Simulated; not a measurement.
# Ge4N4O2Zn, a composed functional: a self-consistent calculation at fixed positions

Program: an electronic-structure code (development build), plane waves with its own PAW datasets. The cell is a crystal's, with a point defect. It was generated, and needn't be a real material.

## Input

Lengths are in Å, energies in eV and positions fractional. Keys for the starting density, mixing and convergence are left out.

```yaml
crystal:
  lattice:
    - [4.834292, 3.182921, -0.058886]
    - [4.752594, -3.050624, -0.105612]
    - [0.090195, -0.041488, -5.320415]
  atoms:
    - { symbol: Ge, position: [0.321222, 0.021679, 0.646378] }
    - { symbol: Ge, position: [0.681943, 0.966612, 0.160287] }
    - { symbol: Ge, position: [0.970467, 0.684299, 0.641759] }
    - { symbol: Ge, position: [0.039506, 0.310585, 0.147455] }
    - { symbol: "N", position: [0.337874, 0.054536, 0.305789] }
    - { symbol: "N", position: [0.662854, 0.929031, 0.810272] }
    - { symbol: "N", position: [0.94139, 0.650733, 0.316201] }
    - { symbol: "N", position: [0.057679, 0.346697, 0.802837] }
    - { symbol: O, position: [0.271517, 0.741566, 0.777069] }
    - { symbol: O, position: [0.725523, 0.280324, 0.264883] }
    - { symbol: Zn, position: [0.512787, 0.599963, 0.08718] }
kpoints:
  mp_grid: { grid: [4, 4, 4], shift: [0.0, 0.0, 0.0] }
magnetization:
  spin_polarized: false
scf:
  occupations: { method: fermi_dirac, width: 0.1355 }
  lower_state_search: "off"
hamiltonian:
  pseudopotentials: { kind: paw }
  xc: { exchange: { rpbe: 0.8, pbe: 0.2 }, correlation: vwn5 }
basis:
  ecutwfc: 420
```

## Result

- Free energy: -23415.9198 eV per cell, -2128.7200 eV per atom (its zero depends on the PAW datasets)
- Energy extrapolated to zero smearing: -23415.8338 eV per cell
- Valence electrons: 100
- k-points at the start of the run: 36
- Spin: not polarised

Electrons near each atom are the smooth valence density's integral over a sphere (radii in Å: Ge 1.40, N 1.02, O 0.95, Zn 1.40). The spheres may overlap, only waves up to 11 Å⁻¹ are summed, and the values aren't ionic charges.

| Atom | Electrons |
|---|---|
| Ge 1 | 13.73 |
| Ge 2 | 13.53 |
| Ge 3 | 13.71 |
| Ge 4 | 13.61 |
| N 5 | 5.02 |
| N 6 | 4.92 |
| N 7 | 5.04 |
| N 8 | 4.98 |
| O 9 | 5.72 |
| O 10 | 5.68 |
| Zn 11 | 11.29 |

Long-wave Fourier components of the smooth valence density, as its integral over the cell times exp(-iG·r), in electrons:

| h k l | d, Å | Re | Im |
|---|---|---|---|
| 0 0 1 | 5.318 | 7.84 | -6.18 |
| 1 0 0 | 5.290 | 4.95 | 0.32 |
| 0 1 0 | 5.160 | 7.54 | 7.26 |
| 1 1 0 | 4.790 | -22.6 | -7.81 |
| 0 1 1 | 3.763 | -22.7 | -1.40 |
| 1 0 1 | 3.760 | 10.4 | 13.9 |
| 1 0 -1 | 3.740 | -26.9 | 3.81 |
| 0 1 -1 | 3.646 | 9.32 | -8.89 |
| 1 1 1 | 3.622 | 3.93 | -8.74 |
| 1 1 -1 | 3.500 | 8.97 | -3.04 |
| 1 -1 0 | 3.116 | -13.1 | 4.23 |
| 2 1 0 | 2.874 | -37.3 | 6.34 |
| 1 2 0 | 2.811 | -31.7 | 6.58 |
| 1 -1 -1 | 2.707 | -9.63 | 33.8 |

This state isn't known to be the ground state.
